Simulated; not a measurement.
# I3V7Ag2, PBE: a self-consistent calculation at fixed positions

Program: an electronic-structure code (development build), plane waves with its own PAW datasets. The cell is a crystal's, with a point defect. It was generated, and needn't be a real material.

## Input

Lengths are in Å, energies in eV and positions fractional. Keys for the starting density, mixing and convergence are left out.

```yaml
crystal:
  lattice:
    - [2.745819, 4.821142, -0.050647]
    - [-2.880034, 4.898631, 0.058162]
    - [-0.127149, -3.233067, 8.931517]
  atoms:
    - { symbol: I, position: [0.040673, 0.970592, 0.995635] }
    - { symbol: I, position: [0.118377, 0.173794, 0.41162] }
    - { symbol: V, position: [0.863706, 0.77988, 0.533358] }
    - { symbol: V, position: [0.623585, 0.049902, 0.266634] }
    - { symbol: V, position: [0.578648, 0.596053, 0.260177] }
    - { symbol: V, position: [0.062859, 0.597769, 0.246402] }
    - { symbol: I, position: [0.467202, 0.848569, 0.765024] }
    - { symbol: V, position: [0.957543, 0.377011, 0.75887] }
    - { symbol: V, position: [0.425036, 0.443283, 0.715719] }
    - { symbol: V, position: [0.509049, 0.474076, 0.494797] }
    - { symbol: Ag, position: [0.32021, 0.339492, 0.001042] }
    - { symbol: Ag, position: [0.697198, 0.633002, 0.977247] }
kpoints:
  mp_grid: { grid: [4, 4, 2], shift: [0.5, 0.0, 0.0] }
magnetization:
  spin_polarized: false
scf:
  occupations: { method: fermi_dirac }
  lower_state_search: "off"
hamiltonian:
  pseudopotentials: { kind: paw }
  xc: pbe
basis:
  ecutwfc: 420
```

## Result

- Free energy: -58094.2110 eV per cell, -4841.1843 eV per atom (its zero depends on the PAW datasets)
- Energy extrapolated to zero smearing: -58093.9195 eV per cell
- Valence electrons: 180
- k-points at the start of the run: 16
- Spin: not polarised

Electrons near each atom are the smooth valence density's integral over a sphere (radii in Å: I 1.40, V 1.40, Ag 1.40). The spheres may overlap, only waves up to 11 Å⁻¹ are summed, and the values aren't ionic charges.

| Atom | Electrons |
|---|---|
| I 1 | 15.00 |
| I 2 | 14.99 |
| V 3 | 11.73 |
| V 4 | 11.99 |
| V 5 | 12.00 |
| V 6 | 12.04 |
| I 7 | 15.48 |
| V 8 | 12.09 |
| V 9 | 12.38 |
| V 10 | 12.16 |
| Ag 11 | 18.18 |
| Ag 12 | 18.45 |

Long-wave Fourier components of the smooth valence density, as its integral over the cell times exp(-iG·r), in electrons:

| h k l | d, Å | Re | Im |
|---|---|---|---|
| 0 0 1 | 8.929 | 11.8 | -0.06 |
| 0 1 0 | 4.873 | -25.8 | 6.43 |
| 1 1 -1 | 4.780 | -22.6 | -4.79 |
| 1 0 0 | 4.706 | -12.3 | 0.61 |
| 1 0 -1 | 4.573 | -4.87 | 4.63 |
| 0 1 -1 | 4.572 | 0.39 | 9.53 |
| 1 1 0 | 4.568 | -11.4 | -9.21 |
| 0 0 2 | 4.465 | 5.85 | 15.4 |
| 0 1 1 | 4.034 | -1.72 | -2.33 |
| 1 1 -2 | 3.931 | -14.1 | 12.1 |
| 1 0 1 | 3.847 | 3.63 | -11.4 |
| 1 0 -2 | 3.638 | 14.4 | -6.46 |
| 1 1 1 | 3.600 | 8.40 | -1.44 |
| 0 1 -2 | 3.566 | -3.15 | -12.1 |

This state isn't known to be the ground state.
